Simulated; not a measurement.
# Tl4Mn2Hf2S8, r2SCAN: a self-consistent calculation at fixed positions

Program: an electronic-structure code (development build), plane waves with its own PAW datasets. The cell is a known structure type with other elements put in, at an estimated volume. It was generated, and needn't be a real material.

## Input

Lengths are in Å, energies in eV and positions fractional. Keys for the starting density, mixing and convergence are left out.

```yaml
crystal:
  lattice:
    - [0.0, 7.866915, 0.0]
    - [7.397559, -3.933457, 0.0]
    - [2.117463, 0.0, -6.05839]
  atoms:
    - { symbol: Tl, position: [0.62371, 0.49846, 0.76947] }
    - { symbol: Tl, position: [0.12525, 0.50154, 0.73053] }
    - { symbol: Tl, position: [0.37629, 0.50154, 0.23053] }
    - { symbol: Tl, position: [0.87475, 0.49846, 0.26947] }
    - { symbol: Mn, position: [0.62321, 0.0, 0.75] }
    - { symbol: Mn, position: [0.37679, 0.0, 0.25] }
    - { symbol: Hf, position: [0.12089, 0.0, 0.75] }
    - { symbol: Hf, position: [0.87911, 0.0, 0.25] }
    - { symbol: S, position: [0.1977, 0.1916, 0.9972] }
    - { symbol: S, position: [0.0061, 0.8084, 0.5028] }
    - { symbol: S, position: [0.8023, 0.8084, 0.0028] }
    - { symbol: S, position: [0.9939, 0.1916, 0.4972] }
    - { symbol: S, position: [0.4434, 0.2138, 0.5362] }
    - { symbol: S, position: [0.2296, 0.7862, 0.9638] }
    - { symbol: S, position: [0.5566, 0.7862, 0.4638] }
    - { symbol: S, position: [0.7704, 0.2138, 0.0362] }
kpoints:
  mp_grid: { grid: [3, 3, 3], shift: [0.0, 0.5, 0.0] }
magnetization:
  spin_polarized: false
scf:
  occupations: { method: fermi_dirac, width: 0.0212 }
  lower_state_search: "off"
hamiltonian:
  pseudopotentials: { kind: paw }
  xc: r2scan
basis:
  ecutwfc: 500
```

## Result

- Free energy: -92362.8837 eV per cell, -5772.6802 eV per atom (its zero depends on the PAW datasets)
- Energy extrapolated to zero smearing: -92362.8705 eV per cell
- Valence electrons: 182
- k-points at the start of the run: 10
- Spin: not polarised

Electrons near each atom are the smooth valence density's integral over a sphere (radii in Å: Tl 1.40, Mn 1.40, Hf 1.40, S 1.32). The spheres may overlap, only waves up to 11 Å⁻¹ are summed, and the values aren't ionic charges.

| Atom | Electrons |
|---|---|
| Tl 1 | 11.22 |
| Tl 2 | 11.22 |
| Tl 3 | 11.22 |
| Tl 4 | 11.22 |
| Mn 5 | 13.75 |
| Mn 6 | 13.75 |
| Hf 7 | 24.20 |
| Hf 8 | 24.20 |
| S 9 | 5.51 |
| S 10 | 5.51 |
| S 11 | 5.51 |
| S 12 | 5.51 |
| S 13 | 5.38 |
| S 14 | 5.38 |
| S 15 | 5.38 |
| S 16 | 5.38 |

Long-wave Fourier components of the smooth valence density, as its integral over the cell times exp(-iG·r), in electrons:

| h k l | d, Å | Re | Im |
|---|---|---|---|
| 0 1 0 | 6.983 | 41.9 | 0.00 |
| 1 0 0 | 6.854 | 19.7 | 0.00 |
| 1 -1 0 | 6.854 | 19.7 | 0.00 |
| 1 0 1 | 4.955 | 15.0 | 0.00 |
| 1 -1 -1 | 4.955 | -15.0 | 0.00 |
| 1 0 -1 | 4.213 | -14.5 | 0.00 |
| 1 -1 1 | 4.213 | 14.5 | 0.00 |
| 1 1 0 | 4.006 | 13.3 | 0.00 |
| 1 -2 0 | 4.006 | 13.3 | 0.00 |
| 2 -1 0 | 3.933 | -0.34 | 0.00 |
| 1 1 1 | 3.888 | 15.0 | 0.00 |
| 1 -2 -1 | 3.888 | -15.0 | 0.00 |
| 0 2 0 | 3.492 | 70.3 | 0.00 |
| 2 0 0 | 3.427 | 2.58 | 0.00 |

This state isn't known to be the ground state.
